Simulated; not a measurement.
# Tb2O4, PBE: a self-consistent calculation at fixed positions

Program: an electronic-structure code (development build), plane waves with its own PAW datasets. The cell is a known structure type with other elements put in, at an estimated volume. It was generated, and needn't be a real material.

## Input

Lengths are in Å, energies in eV and positions fractional. Keys for the starting density, mixing and convergence are left out.

```yaml
crystal:
  lattice:
    - [2.54640741, 2.54640741, 0.0]
    - [-2.54640741, 2.54640741, 0.0]
    - [0.0, 0.0, 5.09281481]
  atoms:
    - { symbol: Tb, position: [0.0, 0.0, 0.0], spin: 7.0 }
    - { symbol: Tb, position: [0.5, 0.5, 0.5], spin: -7.0 }
    - { symbol: O, position: [0.5, 0.0, 0.25] }
    - { symbol: O, position: [0.0, 0.5, 0.75] }
    - { symbol: O, position: [0.5, 0.0, 0.75] }
    - { symbol: O, position: [0.0, 0.5, 0.25] }
kpoints:
  mp_grid: { grid: [5, 5, 4], shift: [0.5, 0.5, 0.5] }
magnetization:
  spin_polarized: true
scf:
  occupations: { method: fermi_dirac }
hamiltonian:
  pseudopotentials: { kind: paw }
  xc: pbe
basis:
  ecutwfc: 420
```

## Result

- Free energy: -22164.8192 eV per cell, -3694.1365 eV per atom (its zero depends on the PAW datasets)
- Energy extrapolated to zero smearing: -22164.8034 eV per cell
- Valence electrons: 62
- k-points at the start of the run: 12
- Spin: collinear
- Total spin moment of the cell: about 0.0 μB

Electrons near each atom are the smooth valence density's integral over a sphere (radii in Å: Tb 1.40, O 0.95). The spheres may overlap, only waves up to 11 Å⁻¹ are summed, and the values aren't ionic charges. The spin moments are the program's own, from other spheres that don't overlap.

| Atom | Electrons | Spin moment, μB |
|---|---|---|
| Tb 1 | 17.18 | 6.23 |
| Tb 2 | 17.18 | -6.23 |
| O 3 | 5.78 | 0.00 |
| O 4 | 5.78 | 0.00 |
| O 5 | 5.78 | 0.00 |
| O 6 | 5.78 | 0.00 |

Long-wave Fourier components of the smooth valence density, as its integral over the cell times exp(-iG·r), in electrons:

| h k l | d, Å | Re | Im |
|---|---|---|---|
| 1 0 1 | 2.940 | 22.6 | 0.00 |
| 1 0 -1 | 2.940 | 22.6 | 0.00 |
| 0 1 1 | 2.940 | 22.6 | 0.00 |
| 0 1 -1 | 2.940 | 22.6 | 0.00 |
| 1 1 0 | 2.546 | 3.74 | 0.00 |
| 1 -1 0 | 2.546 | 3.74 | 0.00 |
| 0 0 2 | 2.546 | 3.74 | 0.00 |
| 2 0 0 | 1.801 | 23.2 | 0.00 |
| 0 2 0 | 1.801 | 23.2 | 0.00 |
| 1 1 2 | 1.801 | 23.2 | 0.00 |
| 1 1 -2 | 1.801 | 23.2 | 0.00 |
| 1 -1 2 | 1.801 | 23.2 | 0.00 |
| 1 -1 -2 | 1.801 | 23.2 | 0.00 |
| 1 -2 1 | 1.536 | 9.45 | 0.00 |

This state isn't known to be the ground state. An open f shell has many self-consistent states, and a run often ends in a higher one.
